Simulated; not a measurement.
# Mg3Tl3Ce3, a composed functional: a self-consistent calculation at fixed positions

Program: an electronic-structure code (development build), plane waves with its own PAW datasets. The cell is strained, with displaced atoms. It was generated, and needn't be a real material.

## Input

Lengths are in Å, energies in eV and positions fractional. Keys for the starting density, mixing and convergence are left out.

```yaml
crystal:
  lattice:
    - [3.848156, 6.757516, 0.054296]
    - [-3.933476, 6.806775, 0.054373]
    - [-4.7e-05, 0.038397, 4.712867]
  atoms:
    - { symbol: Mg, position: [0.7489, 0.191159, 0.477841] }
    - { symbol: Mg, position: [0.275783, 0.979525, 0.477726] }
    - { symbol: Mg, position: [0.042544, 0.741328, 0.507883] }
    - { symbol: Tl, position: [0.995539, 0.994319, 0.004052] }
    - { symbol: Tl, position: [0.620473, 0.723994, 0.592537] }
    - { symbol: Tl, position: [0.34829, 0.278742, 0.521663] }
    - { symbol: Ce, position: [0.483378, 0.513239, 0.019144] }
    - { symbol: Ce, position: [0.549905, 0.03139, 0.968108] }
    - { symbol: Ce, position: [0.03877, 0.403636, 0.992505] }
kpoints:
  mp_grid: { grid: [3, 3, 4], shift: [0.5, 0.5, 0.0] }
magnetization:
  spin_polarized: false
scf:
  occupations: { method: gaussian, width: 0.1753 }
  lower_state_search: "off"
hamiltonian:
  pseudopotentials: { kind: paw }
  xc: { exchange: { slater: 0.22, rpbe: 0.78 }, correlation: pbe }
basis:
  ecutwfc: 420
```

## Result

- Free energy: -59450.6820 eV per cell, -6605.6313 eV per atom (its zero depends on the PAW datasets)
- Energy extrapolated to zero smearing: -59450.4567 eV per cell
- Valence electrons: 105
- k-points at the start of the run: 19
- Spin: not polarised

Electrons near each atom are the smooth valence density's integral over a sphere (radii in Å: Mg 1.40, Tl 1.40, Ce 1.40). The spheres may overlap, only waves up to 11 Å⁻¹ are summed, and the values aren't ionic charges.

| Atom | Electrons |
|---|---|
| Mg 1 | 8.97 |
| Mg 2 | 9.10 |
| Mg 3 | 8.84 |
| Tl 4 | 11.40 |
| Tl 5 | 11.52 |
| Tl 6 | 11.65 |
| Ce 7 | 9.29 |
| Ce 8 | 9.47 |
| Ce 9 | 9.28 |

Long-wave Fourier components of the smooth valence density, as its integral over the cell times exp(-iG·r), in electrons:

| h k l | d, Å | Re | Im |
|---|---|---|---|
| 0 1 0 | 6.786 | 11.2 | -4.43 |
| 1 1 0 | 6.781 | -0.73 | 4.14 |
| 1 0 0 | 6.713 | -5.74 | -3.78 |
| 0 0 1 | 4.712 | -9.94 | 5.65 |
| 1 2 0 | 3.930 | 14.7 | -0.18 |
| 1 1 1 | 3.899 | 6.64 | -8.23 |
| 1 -1 0 | 3.891 | 7.29 | -3.87 |
| 2 1 0 | 3.888 | 10.5 | 13.6 |
| 0 1 1 | 3.885 | -8.40 | -5.33 |
| 1 0 1 | 3.872 | 4.00 | -0.13 |
| 0 1 -1 | 3.856 | 0.28 | -3.48 |
| 1 0 -1 | 3.842 | 9.17 | 7.90 |
| 1 1 -1 | 3.841 | 3.40 | 5.48 |
| 0 2 0 | 3.393 | -0.32 | -0.94 |

This state isn't known to be the ground state.
